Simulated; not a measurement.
# Ti3As2O8, r2SCAN: a self-consistent calculation at fixed positions

Program: an electronic-structure code (development build), plane waves with its own PAW datasets. The cell is a known structure type with other elements put in, at an estimated volume. It was generated, and needn't be a real material.

## Input

Lengths are in Å, energies in eV and positions fractional. Keys for the starting density, mixing and convergence are left out.

```yaml
crystal:
  lattice:
    - [5.06099946, 0.0, 0.0]
    - [2.01651271, 5.13163405, 0.0]
    - [0.33784701, 1.96632455, 6.13143939]
  atoms:
    - { symbol: Ti, position: [0.0, 0.0, 0.0] }
    - { symbol: Ti, position: [0.29117, 0.24661, 0.30896] }
    - { symbol: Ti, position: [0.70883, 0.75339, 0.69104] }
    - { symbol: As, position: [0.34286, 0.35759, 0.74501] }
    - { symbol: As, position: [0.65714, 0.64241, 0.25499] }
    - { symbol: O, position: [0.8464, 0.3443, 0.3389] }
    - { symbol: O, position: [0.1536, 0.6557, 0.6611] }
    - { symbol: O, position: [0.3324, 0.6515, 0.1695] }
    - { symbol: O, position: [0.6676, 0.3485, 0.8305] }
    - { symbol: O, position: [0.2303, 0.2274, 0.0049] }
    - { symbol: O, position: [0.7697, 0.7726, 0.9951] }
    - { symbol: O, position: [0.3786, 0.1498, 0.6334] }
    - { symbol: O, position: [0.6214, 0.8502, 0.3666] }
kpoints:
  mp_grid: { grid: [4, 4, 3], shift: [0.5, 0.5, 0.0] }
magnetization:
  spin_polarized: false
scf:
  occupations: { method: fermi_dirac, width: 0.0375 }
  lower_state_search: "off"
hamiltonian:
  pseudopotentials: { kind: paw }
  xc: r2scan
basis:
  ecutwfc: 500
```

## Result

- Free energy: -21786.6561 eV per cell, -1675.8966 eV per atom (its zero depends on the PAW datasets)
- Energy extrapolated to zero smearing: -21786.6259 eV per cell
- Valence electrons: 114
- k-points at the start of the run: 24
- Spin: not polarised

Electrons near each atom are the smooth valence density's integral over a sphere (radii in Å: Ti 1.40, As 1.40, O 0.95). The spheres may overlap, only waves up to 11 Å⁻¹ are summed, and the values aren't ionic charges.

| Atom | Electrons |
|---|---|
| Ti 1 | 11.16 |
| Ti 2 | 11.08 |
| Ti 3 | 11.08 |
| As 4 | 18.27 |
| As 5 | 18.27 |
| O 6 | 6.05 |
| O 7 | 6.05 |
| O 8 | 5.82 |
| O 9 | 5.82 |
| O 10 | 5.87 |
| O 11 | 5.87 |
| O 12 | 6.18 |
| O 13 | 6.18 |

Long-wave Fourier components of the smooth valence density, as its integral over the cell times exp(-iG·r), in electrons:

| h k l | d, Å | Re | Im |
|---|---|---|---|
| 0 0 1 | 6.131 | 5.35 | 0.00 |
| 0 1 0 | 4.886 | -9.86 | 0.00 |
| 1 0 0 | 4.700 | -14.3 | 0.00 |
| 0 1 1 | 4.560 | 14.6 | 0.00 |
| 1 1 0 | 4.259 | -21.7 | 0.00 |
| 1 1 1 | 3.895 | -11.7 | 0.00 |
| 1 0 -1 | 3.855 | 3.61 | 0.00 |
| 1 0 1 | 3.617 | 18.1 | 0.00 |
| 0 1 -1 | 3.355 | -1.14 | 0.00 |
| 1 1 -1 | 3.202 | 36.9 | 0.00 |
| 0 0 2 | 3.066 | -24.1 | 0.00 |
| 0 1 2 | 3.050 | 39.2 | 0.00 |
| 1 -1 0 | 2.897 | 37.3 | 0.00 |
| 1 -1 -1 | 2.877 | 4.29 | 0.00 |

This state isn't known to be the ground state.
